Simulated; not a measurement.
# BLa, PBE: a self-consistent calculation at fixed positions

Program: an electronic-structure code (development build), plane waves with its own PAW datasets. The cell is a crystal's, with a point defect. It was generated, and needn't be a real material.

## Input

Lengths are in Å, energies in eV and positions fractional. Keys for the starting density, mixing and convergence are left out.

```yaml
crystal:
  lattice:
    - [3.419243, 0.011265, -0.073358]
    - [0.011265, 3.481099, -0.055345]
    - [-0.073358, -0.055345, 3.38967]
  atoms:
    - { symbol: B, position: [0.525901, 0.407287, 0.530459] }
    - { symbol: La, position: [0.983285, 0.902389, 0.097291] }
kpoints:
  mp_grid: { grid: [5, 5, 5], shift: [0.5, 0.5, 0.0] }
magnetization:
  spin_polarized: false
scf:
  occupations: { method: fermi_dirac }
  lower_state_search: "off"
hamiltonian:
  pseudopotentials: { kind: paw }
  xc: pbe
basis:
  ecutwfc: 420
```

## Result

- Free energy: -6405.1261 eV per cell, -3202.5630 eV per atom (its zero depends on the PAW datasets)
- Energy extrapolated to zero smearing: -6405.1045 eV per cell
- Valence electrons: 14
- k-points at the start of the run: 63
- Spin: not polarised

Electrons near each atom are the smooth valence density's integral over a sphere (radii in Å: B 1.15, La 1.40). The spheres may overlap, only waves up to 11 Å⁻¹ are summed, and the values aren't ionic charges.

| Atom | Electrons |
|---|---|
| B 1 | 2.38 |
| La 2 | 8.33 |

Long-wave Fourier components of the smooth valence density, as its integral over the cell times exp(-iG·r), in electrons:

| h k l | d, Å | Re | Im |
|---|---|---|---|
| 0 1 0 | 3.480 | 2.69 | 1.96 |
| 1 0 0 | 3.417 | 3.22 | 0.81 |
| 0 0 1 | 3.386 | 2.33 | -2.49 |
| 0 1 -1 | 2.466 | 1.53 | 3.09 |
| 1 0 -1 | 2.458 | 2.86 | 1.72 |
| 1 1 0 | 2.445 | 2.72 | 2.05 |
| 1 -1 0 | 2.431 | 2.83 | -1.81 |
| 0 1 1 | 2.389 | 3.16 | 0.31 |
| 1 0 1 | 2.355 | 2.77 | -1.40 |
| 1 1 -1 | 2.034 | 0.05 | 1.35 |
| 1 -1 -1 | 1.983 | 1.17 | 0.35 |
| 1 -1 1 | 1.967 | 0.41 | -1.00 |
| 1 1 1 | 1.934 | 1.02 | 0.07 |
| 0 2 0 | 1.740 | 0.30 | 0.81 |

This state isn't known to be the ground state.
